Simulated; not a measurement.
# Yb4Mg2Se8, PBE: a self-consistent calculation at fixed positions

Program: an electronic-structure code (development build), plane waves with its own PAW datasets. The cell is a known structure type with other elements put in, then strained and with its atoms displaced. It was generated, and needn't be a real material.

## Input

Lengths are in Å, energies in eV and positions fractional. Keys for the starting density, mixing and convergence are left out.

```yaml
crystal:
  lattice:
    - [-0.046335, 5.626951, 5.695339]
    - [5.66748, -0.078722, 5.727726]
    - [5.732561, 5.724419, -0.143803]
  atoms:
    - { symbol: Yb, position: [0.638272, 0.619206, 0.569539] }
    - { symbol: Yb, position: [0.121156, 0.644958, 0.615276] }
    - { symbol: Yb, position: [0.616954, 0.619958, 0.104017] }
    - { symbol: Yb, position: [0.629366, 0.12152, 0.632447] }
    - { symbol: Mg, position: [0.979355, 0.99046, 0.998723] }
    - { symbol: Mg, position: [0.208575, 0.250602, 0.28394] }
    - { symbol: Se, position: [0.372238, 0.400137, 0.363377] }
    - { symbol: Se, position: [0.384924, 0.88867, 0.833709] }
    - { symbol: Se, position: [0.398028, 0.341134, 0.896609] }
    - { symbol: Se, position: [0.835487, 0.388639, 0.884329] }
    - { symbol: Se, position: [0.85937, 0.364257, 0.386073] }
    - { symbol: Se, position: [0.850655, 0.889759, 0.854223] }
    - { symbol: Se, position: [0.373744, 0.88087, 0.377849] }
    - { symbol: Se, position: [0.870572, 0.891013, 0.380111] }
kpoints:
  mp_grid: { grid: [3, 3, 3], shift: [0.5, 0.0, 0.5] }
magnetization:
  spin_polarized: false
scf:
  occupations: { method: fermi_dirac }
  lower_state_search: "off"
hamiltonian:
  pseudopotentials: { kind: paw }
  xc: pbe
basis:
  ecutwfc: 420
```

## Result

- Free energy: -102798.5407 eV per cell, -7342.7529 eV per atom (its zero depends on the PAW datasets)
- Energy extrapolated to zero smearing: -102798.1654 eV per cell
- Valence electrons: 244
- k-points at the start of the run: 14
- Spin: not polarised

Electrons near each atom are the smooth valence density's integral over a sphere (radii in Å: Yb 1.40, Mg 1.40, Se 1.40). The spheres may overlap, only waves up to 11 Å⁻¹ are summed, and the values aren't ionic charges.

| Atom | Electrons |
|---|---|
| Yb 1 | 22.09 |
| Yb 2 | 21.96 |
| Yb 3 | 22.04 |
| Yb 4 | 22.13 |
| Mg 5 | 8.96 |
| Mg 6 | 9.17 |
| Se 7 | 15.11 |
| Se 8 | 15.04 |
| Se 9 | 14.98 |
| Se 10 | 15.09 |
| Se 11 | 15.30 |
| Se 12 | 15.25 |
| Se 13 | 15.15 |
| Se 14 | 15.12 |

Long-wave Fourier components of the smooth valence density, as its integral over the cell times exp(-iG·r), in electrons:

| h k l | d, Å | Re | Im |
|---|---|---|---|
| 0 0 1 | 6.745 | -29.3 | 19.7 |
| 0 1 0 | 6.645 | -16.4 | 19.9 |
| 1 0 0 | 6.595 | -25.8 | 31.3 |
| 1 1 1 | 6.525 | -26.4 | -18.9 |
| 1 1 0 | 5.781 | 6.49 | -0.30 |
| 0 1 1 | 5.722 | -1.59 | 3.84 |
| 1 0 1 | 5.713 | -10.4 | 1.09 |
| 0 1 -1 | 4.127 | 13.8 | -18.2 |
| 1 0 -1 | 4.107 | 13.5 | 4.30 |
| 1 1 2 | 4.049 | 20.4 | -14.2 |
| 1 -1 0 | 4.037 | 14.7 | -4.13 |
| 1 2 1 | 4.028 | 15.5 | 2.21 |
| 2 1 1 | 4.003 | 14.5 | -2.01 |
| 1 1 -1 | 3.529 | 33.5 | -21.3 |

This state isn't known to be the ground state.
